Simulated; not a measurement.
# Al4Sr, PBEsol: a self-consistent calculation at fixed positions

Program: an electronic-structure code (development build), plane waves with its own PAW datasets. The cell is disordered. It was generated, and needn't be a real material.

## Input

Lengths are in Å, energies in eV and positions fractional. Keys for the starting density, mixing and convergence are left out.

```yaml
crystal:
  lattice:
    - [4.848838, -1.441221, -0.450835]
    - [0.901102, 4.852851, 0.241742]
    - [0.484103, -0.587099, 4.637225]
  atoms:
    - { symbol: Al, position: [0.867386, 0.643376, 0.597144] }
    - { symbol: Al, position: [0.353665, 0.784724, 0.748609] }
    - { symbol: Al, position: [0.502205, 0.638295, 0.226206] }
    - { symbol: Al, position: [0.308265, 0.156414, 0.388117] }
    - { symbol: Sr, position: [0.82892, 0.162708, 0.002332] }
kpoints:
  mp_grid: { grid: [4, 4, 4], shift: [0.0, 0.5, 0.5] }
magnetization:
  spin_polarized: false
scf:
  occupations: { method: fermi_dirac }
  lower_state_search: "off"
hamiltonian:
  pseudopotentials: { kind: paw }
  xc: pbesol
basis:
  ecutwfc: 420
```

## Result

- Free energy: -5589.2990 eV per cell, -1117.8598 eV per atom (its zero depends on the PAW datasets)
- Energy extrapolated to zero smearing: -5589.2522 eV per cell
- Valence electrons: 22
- k-points at the start of the run: 32
- Spin: not polarised

Electrons near each atom are the smooth valence density's integral over a sphere (radii in Å: Al 1.40, Sr 1.40). The spheres may overlap, only waves up to 11 Å⁻¹ are summed, and the values aren't ionic charges.

| Atom | Electrons |
|---|---|
| Al 1 | 1.96 |
| Al 2 | 2.13 |
| Al 3 | 2.16 |
| Al 4 | 1.95 |
| Sr 5 | 8.14 |

Long-wave Fourier components of the smooth valence density, as its integral over the cell times exp(-iG·r), in electrons:

| h k l | d, Å | Re | Im |
|---|---|---|---|
| 1 0 0 | 5.044 | 1.21 | 4.70 |
| 0 1 0 | 4.906 | 2.90 | -3.28 |
| 0 0 1 | 4.688 | 4.67 | -0.21 |
| 1 -1 0 | 3.721 | -2.39 | 4.33 |
| 1 0 1 | 3.505 | 2.16 | 5.72 |
| 0 1 -1 | 3.479 | 3.89 | -4.66 |
| 1 0 -1 | 3.367 | 2.21 | 3.91 |
| 1 1 0 | 3.343 | 4.67 | -0.99 |
| 0 1 1 | 3.306 | 1.71 | -4.18 |
| 1 -1 1 | 3.017 | -2.31 | 3.81 |
| 1 -1 -1 | 2.822 | -2.46 | 4.83 |
| 1 1 -1 | 2.732 | 4.50 | 0.33 |
| 1 1 1 | 2.712 | 4.32 | 0.22 |
| 2 0 0 | 2.522 | -1.92 | 3.37 |

This state isn't known to be the ground state.
